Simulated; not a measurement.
# Cr2Se6P2, PBE: a self-consistent calculation at fixed positions

Program: an electronic-structure code (development build), plane waves with its own PAW datasets. The cell is a known structure type with other elements put in, at an estimated volume. It was generated, and needn't be a real material.

## Input

Lengths are in Å, energies in eV and positions fractional. Keys for the starting density, mixing and convergence are left out.

```yaml
crystal:
  lattice:
    - [6.30513966, 0.0, 0.0]
    - [3.15257033, -5.46516281, 0.0]
    - [2.1081074, 0.0, -6.82705261]
  atoms:
    - { symbol: Cr, position: [0.333, 0.334, 0.0], spin: 3.0 }
    - { symbol: Cr, position: [0.667, 0.666, 0.0], spin: 3.0 }
    - { symbol: Se, position: [0.751, 0.0, 0.753] }
    - { symbol: Se, position: [0.249, 0.0, 0.247] }
    - { symbol: P, position: [0.057, 0.0, 0.829] }
    - { symbol: P, position: [0.943, 0.0, 0.171] }
    - { symbol: Se, position: [0.414, 0.668, 0.752] }
    - { symbol: Se, position: [0.918, 0.668, 0.248] }
    - { symbol: Se, position: [0.586, 0.332, 0.248] }
    - { symbol: Se, position: [0.082, 0.332, 0.752] }
kpoints:
  mp_grid: { grid: [4, 4, 3], shift: [0.0, 0.0, 0.0] }
magnetization:
  spin_polarized: true
scf:
  occupations: { method: fermi_dirac }
hamiltonian:
  pseudopotentials: { kind: paw }
  xc: pbe
basis:
  ecutwfc: 420
```

## Result

- Free energy: -41083.2988 eV per cell, -4108.3299 eV per atom (its zero depends on the PAW datasets)
- Energy extrapolated to zero smearing: -41083.2357 eV per cell
- Valence electrons: 134
- k-points at the start of the run: 17
- Spin: collinear
- Total spin moment of the cell: about 7.5 μB

Electrons near each atom are the smooth valence density's integral over a sphere (radii in Å: Cr 1.40, Se 1.40, P 1.39). The spheres may overlap, only waves up to 11 Å⁻¹ are summed, and the values aren't ionic charges. The spin moments are the program's own, from other spheres that don't overlap.

| Atom | Electrons | Spin moment, μB |
|---|---|---|
| Cr 1 | 12.95 | 3.41 |
| Cr 2 | 12.95 | 3.41 |
| Se 3 | 15.15 | -0.03 |
| Se 4 | 15.15 | -0.03 |
| P 5 | 5.21 | 0.05 |
| P 6 | 5.21 | 0.05 |
| Se 7 | 15.15 | -0.03 |
| Se 8 | 15.15 | -0.03 |
| Se 9 | 15.15 | -0.03 |
| Se 10 | 15.15 | -0.03 |

Long-wave Fourier components of the smooth valence density, as its integral over the cell times exp(-iG·r), in electrons:

| h k l | d, Å | Re | Im |
|---|---|---|---|
| 0 0 1 | 6.827 | 30.5 | 0.00 |
| 0 1 0 | 5.465 | -4.69 | 0.00 |
| 1 0 0 | 5.276 | -4.93 | 0.00 |
| 1 1 0 | 5.276 | -4.93 | 0.00 |
| 1 0 1 | 4.821 | -6.54 | 0.00 |
| 1 1 1 | 4.821 | -6.54 | 0.00 |
| 0 1 1 | 4.266 | -8.33 | 0.00 |
| 0 1 -1 | 4.266 | -8.33 | 0.00 |
| 1 0 -1 | 3.734 | -9.99 | 0.00 |
| 1 1 -1 | 3.734 | -9.99 | 0.00 |
| 0 0 2 | 3.413 | -52.1 | 0.00 |
| 1 0 2 | 3.278 | -11.4 | 0.00 |
| 1 1 2 | 3.278 | -11.4 | 0.00 |
| 1 -1 0 | 3.118 | 22.3 | 0.00 |

This state isn't known to be the ground state.
